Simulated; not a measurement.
# Si2Cu2Lu2, PBE0: a self-consistent calculation at fixed positions

Program: an electronic-structure code (development build), plane waves with its own PAW datasets. The cell matches entry 1542222 of the Crystallography Open Database, at 1.004 times its volume per atom.

## Input

Lengths are in Å, energies in eV and positions fractional. Keys for the starting density, mixing and convergence are left out.

```yaml
crystal:
  lattice:
    - [2.067956, 3.581801, 0.0]
    - [-2.067956, 3.581801, 0.0]
    - [0.0, 0.0, 7.050079]
  atoms:
    - { symbol: Si, position: [0.3333, 0.3334, 0.75], spin: 0.0 }
    - { symbol: Si, position: [0.6666, 0.6667, 0.25], spin: 0.0 }
    - { symbol: Cu, position: [0.3333, 0.3334, 0.25], spin: 1.0 }
    - { symbol: Cu, position: [0.6666, 0.6667, 0.75], spin: -1.0 }
    - { symbol: Lu, position: [0.0, 0.0, 0.0], spin: 0.0 }
    - { symbol: Lu, position: [0.0, 0.0, 0.5], spin: 0.0 }
kpoints:
  mp_grid: { grid: [3, 3, 2], shift: [0, 0, 0] }
magnetization:
  spin_polarized: true
scf:
  occupations: { method: fermi_dirac }
hamiltonian:
  pseudopotentials: { kind: paw }
  xc: pbe0
basis:
  ecutwfc: 420
```

## Result

The hybrid ran on the mesh above. Its free energy and density were then corrected to a 5×5×3 mesh, by adding the change that a PBE run showed between the two meshes.

- Free energy: -43985.3405 eV per cell, -7330.8901 eV per atom (its zero depends on the PAW datasets)
- Valence electrons: 96
- k-points at the start of the run: 10
- Spin: collinear
- Total spin moment of the cell: about -0.3 μB

Electrons near each atom are the smooth valence density's integral over a sphere (radii in Å: Si 1.40, Cu 1.40, Lu 1.40). The spheres may overlap, only waves up to 11 Å⁻¹ are summed, and the values aren't ionic charges. The spin moments are the program's own, from other spheres that don't overlap.

| Atom | Electrons | Spin moment, μB |
|---|---|---|
| Si 1 | 3.56 | 0.00 |
| Si 2 | 3.56 | 0.00 |
| Cu 3 | 18.88 | -0.03 |
| Cu 4 | 18.88 | -0.03 |
| Lu 5 | 22.86 | -0.05 |
| Lu 6 | 22.86 | -0.05 |

Long-wave Fourier components of the smooth valence density, as its integral over the cell times exp(-iG·r), in electrons:

| h k l | d, Å | Re | Im |
|---|---|---|---|
| 0 1 0 | 3.582 | 20.2 | 0.01 |
| 1 0 0 | 3.582 | 20.2 | -0.01 |
| 1 1 0 | 3.582 | 20.2 | 0.00 |
| 0 0 2 | 3.525 | 2.92 | 0.00 |
| 0 1 1 | 3.193 | -23.7 | 0.01 |
| 0 1 -1 | 3.193 | 23.7 | -0.01 |
| 1 0 1 | 3.193 | -23.7 | -0.01 |
| 1 0 -1 | 3.193 | 23.7 | 0.01 |
| 1 1 1 | 3.193 | 23.7 | 0.00 |
| 1 1 -1 | 3.193 | -23.7 | 0.00 |
| 0 1 2 | 2.512 | 44.4 | 0.00 |
| 0 1 -2 | 2.512 | 44.4 | 0.00 |
| 1 0 2 | 2.512 | 44.4 | 0.00 |
| 1 0 -2 | 2.512 | 44.4 | 0.00 |

This state isn't known to be the ground state.
